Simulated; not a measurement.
# Pd3Sc, PBE: a self-consistent calculation at fixed positions

Program: an electronic-structure code (development build), plane waves with its own PAW datasets. The cell matches entry 1523568 of the Crystallography Open Database, at 1.026 times its volume per atom.

## Input

Lengths are in Å, energies in eV and positions fractional. Keys for the starting density, mixing and convergence are left out.

```yaml
crystal:
  lattice:
    - [4.003169, 0.0, 0.0]
    - [0.0, 4.003169, 0.0]
    - [0.0, 0.0, 4.003169]
  atoms:
    - { symbol: Pd, position: [0.0, 0.5, 0.5] }
    - { symbol: Pd, position: [0.5, 0.0, 0.5] }
    - { symbol: Pd, position: [0.5, 0.5, 0.0] }
    - { symbol: Sc, position: [0.0, 0.0, 0.0] }
kpoints:
  mp_grid: { grid: [5, 5, 5], shift: [0.5, 0.5, 0.5] }
magnetization:
  spin_polarized: false
scf:
  occupations: { method: fermi_dirac }
  lower_state_search: "off"
hamiltonian:
  pseudopotentials: { kind: paw }
  xc: pbe
basis:
  ecutwfc: 420
```

## Result

- Free energy: -23057.7508 eV per cell, -5764.4377 eV per atom (its zero depends on the PAW datasets)
- Energy extrapolated to zero smearing: -23057.7042 eV per cell
- Valence electrons: 65
- k-points at the start of the run: 10
- Spin: not polarised

Electrons near each atom are the smooth valence density's integral over a sphere (radii in Å: Pd 1.40, Sc 1.40). The spheres may overlap, only waves up to 11 Å⁻¹ are summed, and the values aren't ionic charges.

| Atom | Electrons |
|---|---|
| Pd 1 | 17.37 |
| Pd 2 | 17.37 |
| Pd 3 | 17.37 |
| Sc 4 | 9.66 |

Long-wave Fourier components of the smooth valence density, as its integral over the cell times exp(-iG·r), in electrons:

| h k l | d, Å | Re | Im |
|---|---|---|---|
| 0 0 1 | 4.003 | -6.24 | 0.00 |
| 0 1 0 | 4.003 | -6.24 | 0.00 |
| 1 0 0 | 4.003 | -6.24 | 0.00 |
| 0 1 1 | 2.831 | -5.13 | 0.00 |
| 0 1 -1 | 2.831 | -5.13 | 0.00 |
| 1 0 1 | 2.831 | -5.13 | 0.00 |
| 1 0 -1 | 2.831 | -5.13 | 0.00 |
| 1 1 0 | 2.831 | -5.13 | 0.00 |
| 1 -1 0 | 2.831 | -5.13 | 0.00 |
| 1 1 1 | 2.311 | 31.8 | 0.00 |
| 1 1 -1 | 2.311 | 31.8 | 0.00 |
| 1 -1 1 | 2.311 | 31.8 | 0.00 |
| 1 -1 -1 | 2.311 | 31.8 | 0.00 |
| 0 0 2 | 2.002 | 26.3 | 0.00 |

This state isn't known to be the ground state.
